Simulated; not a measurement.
# Pd3RhAu4I4, a composed functional: a self-consistent calculation at fixed positions

Program: an electronic-structure code (development build), plane waves with its own PAW datasets. The cell is a crystal's, with a point defect. It was generated, and needn't be a real material.

## Input

Lengths are in Å, energies in eV and positions fractional. Keys for the starting density, mixing and convergence are left out.

```yaml
crystal:
  lattice:
    - [6.962423, -0.039596, 0.066211]
    - [-0.041281, 7.37304, 0.030416]
    - [-1.871283, 0.038786, 6.502412]
  atoms:
    - { symbol: Pd, position: [0.679549, 0.131587, 0.986419] }
    - { symbol: Pd, position: [0.347718, 0.62506, 0.512251] }
    - { symbol: Rh, position: [0.324309, 0.862481, 0.009908] }
    - { symbol: Pd, position: [0.675017, 0.368789, 0.497004] }
    - { symbol: Au, position: [0.456806, 0.146038, 0.244212] }
    - { symbol: Au, position: [0.547561, 0.638073, 0.261325] }
    - { symbol: Au, position: [0.533222, 0.866847, 0.763673] }
    - { symbol: Au, position: [0.468706, 0.366972, 0.725443] }
    - { symbol: I, position: [0.181696, 0.08532, 0.403601] }
    - { symbol: I, position: [0.813916, 0.59531, 0.110126] }
    - { symbol: I, position: [0.829787, 0.90625, 0.603394] }
    - { symbol: I, position: [0.176174, 0.414272, 0.897541] }
kpoints:
  mp_grid: { grid: [3, 3, 3], shift: [0.5, 0.5, 0.5] }
magnetization:
  spin_polarized: false
scf:
  occupations: { method: fermi_dirac, width: 0.106 }
  lower_state_search: "off"
hamiltonian:
  pseudopotentials: { kind: paw }
  xc: { exchange: { pbe: 0.16, slater: 0.84 }, correlation: pbe }
basis:
  ecutwfc: 420
```

## Result

- Free energy: -107360.2914 eV per cell, -8946.6910 eV per atom (its zero depends on the PAW datasets)
- Energy extrapolated to zero smearing: -107360.1011 eV per cell
- Valence electrons: 215
- k-points at the start of the run: 14
- Spin: not polarised

Electrons near each atom are the smooth valence density's integral over a sphere (radii in Å: Pd 1.40, Rh 1.40, Au 1.40, I 1.40). The spheres may overlap, only waves up to 11 Å⁻¹ are summed, and the values aren't ionic charges.

| Atom | Electrons |
|---|---|
| Pd 1 | 17.11 |
| Pd 2 | 17.30 |
| Rh 3 | 15.95 |
| Pd 4 | 17.27 |
| Au 5 | 17.92 |
| Au 6 | 18.10 |
| Au 7 | 17.96 |
| Au 8 | 18.04 |
| I 9 | 15.03 |
| I 10 | 15.10 |
| I 11 | 14.99 |
| I 12 | 14.97 |

Long-wave Fourier components of the smooth valence density, as its integral over the cell times exp(-iG·r), in electrons:

| h k l | d, Å | Re | Im |
|---|---|---|---|
| 0 1 0 | 7.372 | -2.22 | 0.12 |
| 1 0 0 | 6.709 | -71.0 | 2.85 |
| 0 0 1 | 6.520 | -3.51 | 1.18 |
| 1 0 -1 | 5.462 | 2.99 | 0.86 |
| 1 -1 0 | 4.983 | 3.27 | -1.28 |
| 1 1 0 | 4.941 | 3.80 | -1.22 |
| 0 1 1 | 4.905 | 7.63 | 2.20 |
| 0 1 -1 | 4.863 | 6.61 | 0.87 |
| 1 -1 -1 | 4.419 | -2.69 | 6.97 |
| 1 1 -1 | 4.359 | -1.18 | -1.54 |
| 1 0 1 | 4.154 | 3.62 | 0.58 |
| 0 2 0 | 3.686 | 7.36 | -0.68 |
| 1 1 1 | 3.619 | -63.2 | 4.23 |
| 1 -1 1 | 3.619 | -66.1 | 0.46 |

This state isn't known to be the ground state.
